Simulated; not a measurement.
# Bi2O4ClTb, r2SCAN: a self-consistent calculation at fixed positions

Program: an electronic-structure code (development build), plane waves with its own PAW datasets. The cell is a known structure type with other elements put in, then strained and with its atoms displaced. It was generated, and needn't be a real material.

## Input

Lengths are in Å, energies in eV and positions fractional. Keys for the starting density, mixing and convergence are left out.

```yaml
crystal:
  lattice:
    - [3.943077, 0.000913, -0.002882]
    - [0.000913, 3.898839, -0.023827]
    - [-0.006634, -0.054849, 8.995425]
  atoms:
    - { symbol: Bi, position: [0.480394, 0.522643, 0.718151] }
    - { symbol: Bi, position: [0.541621, 0.51418, 0.298094] }
    - { symbol: O, position: [0.490395, 0.986916, 0.862614] }
    - { symbol: O, position: [0.996131, 0.531309, 0.842978] }
    - { symbol: O, position: [0.498861, 0.010134, 0.170148] }
    - { symbol: O, position: [0.969747, 0.466229, 0.163672] }
    - { symbol: Cl, position: [0.966922, 0.025194, 0.500924] }
    - { symbol: Tb, position: [0.042245, 0.969486, 0.994169] }
kpoints:
  mp_grid: { grid: [5, 5, 2], shift: [0.5, 0.5, 0.0] }
magnetization:
  spin_polarized: false
scf:
  occupations: { method: methfessel_paxton, width: 0.0605 }
hamiltonian:
  pseudopotentials: { kind: paw }
  xc: r2scan
basis:
  ecutwfc: 500
```

## Result

- Free energy: -38137.1785 eV per cell, -4767.1473 eV per atom (its zero depends on the PAW datasets)
- Energy extrapolated to zero smearing: -38137.1785 eV per cell
- Valence electrons: 80
- k-points at the start of the run: 26
- Spin: not polarised

Electrons near each atom are the smooth valence density's integral over a sphere (radii in Å: Bi 1.40, O 0.95, Cl 1.28, Tb 1.40). The spheres may overlap, only waves up to 11 Å⁻¹ are summed, and the values aren't ionic charges.

| Atom | Electrons |
|---|---|
| Bi 1 | 12.61 |
| Bi 2 | 12.70 |
| O 3 | 5.72 |
| O 4 | 5.73 |
| O 5 | 5.66 |
| O 6 | 5.69 |
| Cl 7 | 6.21 |
| Tb 8 | 16.85 |

Long-wave Fourier components of the smooth valence density, as its integral over the cell times exp(-iG·r), in electrons:

| h k l | d, Å | Re | Im |
|---|---|---|---|
| 0 0 1 | 8.995 | 17.2 | 0.12 |
| 0 0 2 | 4.497 | -7.25 | 3.86 |
| 1 0 0 | 3.943 | -1.38 | -0.53 |
| 0 1 0 | 3.899 | -1.08 | 4.12 |
| 1 0 -1 | 3.613 | 8.22 | -5.07 |
| 1 0 1 | 3.609 | 17.0 | -3.84 |
| 0 1 -1 | 3.593 | 16.5 | 2.97 |
| 0 1 1 | 3.561 | 10.7 | 2.60 |
| 0 0 3 | 2.998 | 1.15 | 2.93 |
| 1 0 -2 | 2.967 | 27.2 | -2.43 |
| 0 1 -2 | 2.964 | 31.1 | 0.42 |
| 1 0 2 | 2.963 | 26.5 | -4.31 |
| 0 1 2 | 2.928 | 25.9 | 0.12 |
| 1 1 0 | 2.773 | 11.1 | -4.56 |

This state isn't known to be the ground state.
